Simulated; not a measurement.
# Au2ErSi2, a composed functional: a self-consistent calculation at fixed positions

Program: an electronic-structure code (development build), plane waves with its own PAW datasets. The cell matches entry 1510395 of the Crystallography Open Database, at 1.030 times its volume per atom.

## Input

Lengths are in Å, energies in eV and positions fractional. Keys for the starting density, mixing and convergence are left out.

```yaml
crystal:
  lattice:
    - [-2.14316285, 2.14316285, 5.13571304]
    - [2.14316285, -2.14316285, 5.13571304]
    - [2.14316285, 2.14316285, -5.13571304]
  atoms:
    - { symbol: Au, position: [0.75, 0.25, 0.5] }
    - { symbol: Au, position: [0.25, 0.75, 0.5] }
    - { symbol: Er, position: [0.0, 0.0, 0.0] }
    - { symbol: Si, position: [0.39, 0.39, 0.0] }
    - { symbol: Si, position: [0.61, 0.61, 0.0] }
kpoints:
  mp_grid: { grid: [5, 5, 6], shift: [0.5, 0.5, 0.5] }
magnetization:
  spin_polarized: false
scf:
  occupations: { method: gaussian, width: 0.2123 }
  lower_state_search: "off"
hamiltonian:
  pseudopotentials: { kind: paw }
  xc: { exchange: slater, correlation: lyp }
basis:
  ecutwfc: 420
```

## Result

- Free energy: -38481.8445 eV per cell, -7696.3689 eV per atom (its zero depends on the PAW datasets)
- Energy extrapolated to zero smearing: -38481.6115 eV per cell
- Valence electrons: 68
- k-points at the start of the run: 45
- Spin: not polarised

Electrons near each atom are the smooth valence density's integral over a sphere (radii in Å: Au 1.40, Er 1.40, Si 1.40). The spheres may overlap, only waves up to 11 Å⁻¹ are summed, and the values aren't ionic charges.

| Atom | Electrons |
|---|---|
| Au 1 | 17.98 |
| Au 2 | 17.98 |
| Er 3 | 19.95 |
| Si 4 | 3.55 |
| Si 5 | 3.55 |

Long-wave Fourier components of the smooth valence density, as the integral over the cell of the density times exp(-iG·r), in electrons:

| h k l | d, Å | Re | Im |
|---|---|---|---|
| 1 1 -1 | 5.136 | -12.2 | 0.00 |
| 0 1 0 | 3.956 | 13.9 | 0.00 |
| 0 1 -1 | 3.956 | 13.9 | 0.00 |
| 1 0 0 | 3.956 | 13.9 | 0.00 |
| 1 0 -1 | 3.956 | 13.9 | 0.00 |
| 0 0 1 | 3.031 | -6.80 | 0.00 |
| 1 -1 0 | 3.031 | -6.80 | 0.00 |
| 1 2 -2 | 2.675 | 14.0 | 0.00 |
| 1 2 -1 | 2.675 | 14.0 | 0.00 |
| 2 1 -2 | 2.675 | 14.0 | 0.00 |
| 2 1 -1 | 2.675 | 14.0 | 0.00 |
| 0 2 -1 | 2.610 | 33.7 | 0.00 |
| 1 1 0 | 2.610 | 33.7 | 0.00 |
| 1 1 -2 | 2.610 | 33.7 | 0.00 |

This state isn't known to be the ground state. Spin polarisation was switched off, and a magnetic state may lie much lower.
